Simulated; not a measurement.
# Ru4Ge4Lu4, PBE: a self-consistent calculation at fixed positions

Program: an electronic-structure code (development build), plane waves with its own PAW datasets. The cell matches entry 1521568 of the Crystallography Open Database, at 1.027 times its volume per atom.

## Input

Lengths are in Å, energies in eV and positions fractional. Keys for the starting density, mixing and convergence are left out.

```yaml
crystal:
  lattice:
    - [6.931467, 0.0, 0.0]
    - [0.0, 4.29648, 0.0]
    - [0.0, 0.0, 7.369286]
  atoms:
    - { symbol: Ru, position: [0.158, 0.25, 0.562] }
    - { symbol: Ru, position: [0.342, 0.75, 0.062] }
    - { symbol: Ru, position: [0.658, 0.25, 0.938] }
    - { symbol: Ru, position: [0.842, 0.75, 0.438] }
    - { symbol: Ge, position: [0.794, 0.25, 0.612] }
    - { symbol: Ge, position: [0.706, 0.75, 0.112] }
    - { symbol: Ge, position: [0.294, 0.25, 0.888] }
    - { symbol: Ge, position: [0.206, 0.75, 0.388] }
    - { symbol: Lu, position: [0.495, 0.25, 0.309] }
    - { symbol: Lu, position: [0.005, 0.75, 0.809] }
    - { symbol: Lu, position: [0.995, 0.25, 0.191] }
    - { symbol: Lu, position: [0.505, 0.75, 0.691] }
kpoints:
  mp_grid: { grid: [3, 4, 3], shift: [0.0, 0.0, 0.5] }
magnetization:
  spin_polarized: false
scf:
  occupations: { method: fermi_dirac }
  lower_state_search: "off"
hamiltonian:
  pseudopotentials: { kind: paw }
  xc: pbe
basis:
  ecutwfc: 420
```

## Result

- Free energy: -99632.7816 eV per cell, -8302.7318 eV per atom (its zero depends on the PAW datasets)
- Energy extrapolated to zero smearing: -99632.6521 eV per cell
- Valence electrons: 220
- k-points at the start of the run: 12
- Spin: not polarised

Electrons near each atom are the smooth valence density's integral over a sphere (radii in Å: Ru 1.40, Ge 1.40, Lu 1.40). The spheres may overlap, only waves up to 11 Å⁻¹ are summed, and the values aren't ionic charges.

| Atom | Electrons |
|---|---|
| Ru 1 | 15.31 |
| Ru 2 | 15.31 |
| Ru 3 | 15.31 |
| Ru 4 | 15.31 |
| Ge 5 | 13.31 |
| Ge 6 | 13.31 |
| Ge 7 | 13.31 |
| Ge 8 | 13.31 |
| Lu 9 | 22.93 |
| Lu 10 | 22.93 |
| Lu 11 | 22.93 |
| Lu 12 | 22.93 |

Long-wave Fourier components of the smooth valence density, as its integral over the cell times exp(-iG·r), in electrons:

| h k l | d, Å | Re | Im |
|---|---|---|---|
| 1 0 1 | 5.049 | -5.91 | 0.00 |
| 1 0 -1 | 5.049 | -5.91 | 0.00 |
| 0 1 1 | 3.712 | -26.1 | 0.00 |
| 0 1 -1 | 3.712 | 26.1 | 0.00 |
| 0 0 2 | 3.685 | -17.0 | 0.00 |
| 2 0 0 | 3.466 | 20.7 | 0.00 |
| 1 1 1 | 3.272 | 3.49 | 0.00 |
| 1 1 -1 | 3.272 | 3.49 | 0.00 |
| 1 -1 1 | 3.272 | -3.49 | 0.00 |
| 1 -1 -1 | 3.272 | -3.49 | 0.00 |
| 1 0 2 | 3.253 | 15.5 | 0.00 |
| 1 0 -2 | 3.253 | -15.5 | 0.00 |
| 2 0 1 | 3.136 | 4.62 | 0.00 |
| 2 0 -1 | 3.136 | -4.62 | 0.00 |

This state isn't known to be the ground state.
